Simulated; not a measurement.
# Dy4In2, r2SCAN: a self-consistent calculation at fixed positions

Program: an electronic-structure code (development build), plane waves with its own PAW datasets. The cell is a known structure type with other elements put in, at an estimated volume. It was generated, and needn't be a real material.

## Input

Lengths are in Å, energies in eV and positions fractional. Keys for the starting density, mixing and convergence are left out.

```yaml
crystal:
  lattice:
    - [5.431729, 0.0, 0.0]
    - [-2.715865, 4.704019, 0.0]
    - [0.0, 0.0, 6.868052]
  atoms:
    - { symbol: Dy, position: [0.3333, 0.6667, 0.75] }
    - { symbol: Dy, position: [0.6666, 0.3333, 0.25] }
    - { symbol: In, position: [0.3333, 0.6667, 0.25] }
    - { symbol: In, position: [0.6666, 0.3333, 0.75] }
    - { symbol: Dy, position: [0.0, 0.0, 0.0] }
    - { symbol: Dy, position: [0.0, 0.0, 0.5] }
kpoints:
  mp_grid: { grid: [4, 4, 3], shift: [0.0, 0.0, 0.0] }
magnetization:
  spin_polarized: false
scf:
  occupations: { method: cold, width: 0.2743 }
hamiltonian:
  pseudopotentials: { kind: paw }
  xc: r2scan
basis:
  ecutwfc: 500
```

## Result

- Free energy: -53680.2291 eV per cell, -8946.7048 eV per atom (its zero depends on the PAW datasets)
- Energy extrapolated to zero smearing: -53679.9615 eV per cell
- Valence electrons: 106
- k-points at the start of the run: 26 (the crystal's symmetry wasn't imposed)
- Spin: not polarised

Electrons near each atom are the smooth valence density's integral over a sphere (radii in Å: Dy 1.40, In 1.40). The spheres may overlap, only waves up to 11 Å⁻¹ are summed, and the values aren't ionic charges.

| Atom | Electrons |
|---|---|
| Dy 1 | 17.82 |
| Dy 2 | 17.82 |
| In 3 | 11.57 |
| In 4 | 11.57 |
| Dy 5 | 17.79 |
| Dy 6 | 17.79 |

Long-wave Fourier components of the smooth valence density, as its integral over the cell times exp(-iG·r), in electrons:

| h k l | d, Å | Re | Im |
|---|---|---|---|
| 0 1 0 | 4.704 | 5.77 | 0.00 |
| 1 -1 0 | 4.704 | 5.75 | -0.01 |
| 1 0 0 | 4.704 | 5.75 | -0.01 |
| 0 1 1 | 3.881 | -9.41 | 0.00 |
| 0 1 -1 | 3.881 | 9.41 | 0.00 |
| 1 -1 1 | 3.881 | -9.40 | 0.00 |
| 1 -1 -1 | 3.881 | 9.40 | 0.00 |
| 1 0 1 | 3.881 | 9.40 | 0.00 |
| 1 0 -1 | 3.881 | -9.40 | 0.00 |
| 0 0 2 | 3.434 | -17.1 | 0.00 |
| 0 1 2 | 2.774 | 42.6 | 0.00 |
| 0 1 -2 | 2.774 | 42.6 | 0.00 |
| 1 -1 2 | 2.774 | 42.6 | 0.01 |
| 1 -1 -2 | 2.774 | 42.6 | 0.01 |

This state isn't known to be the ground state.
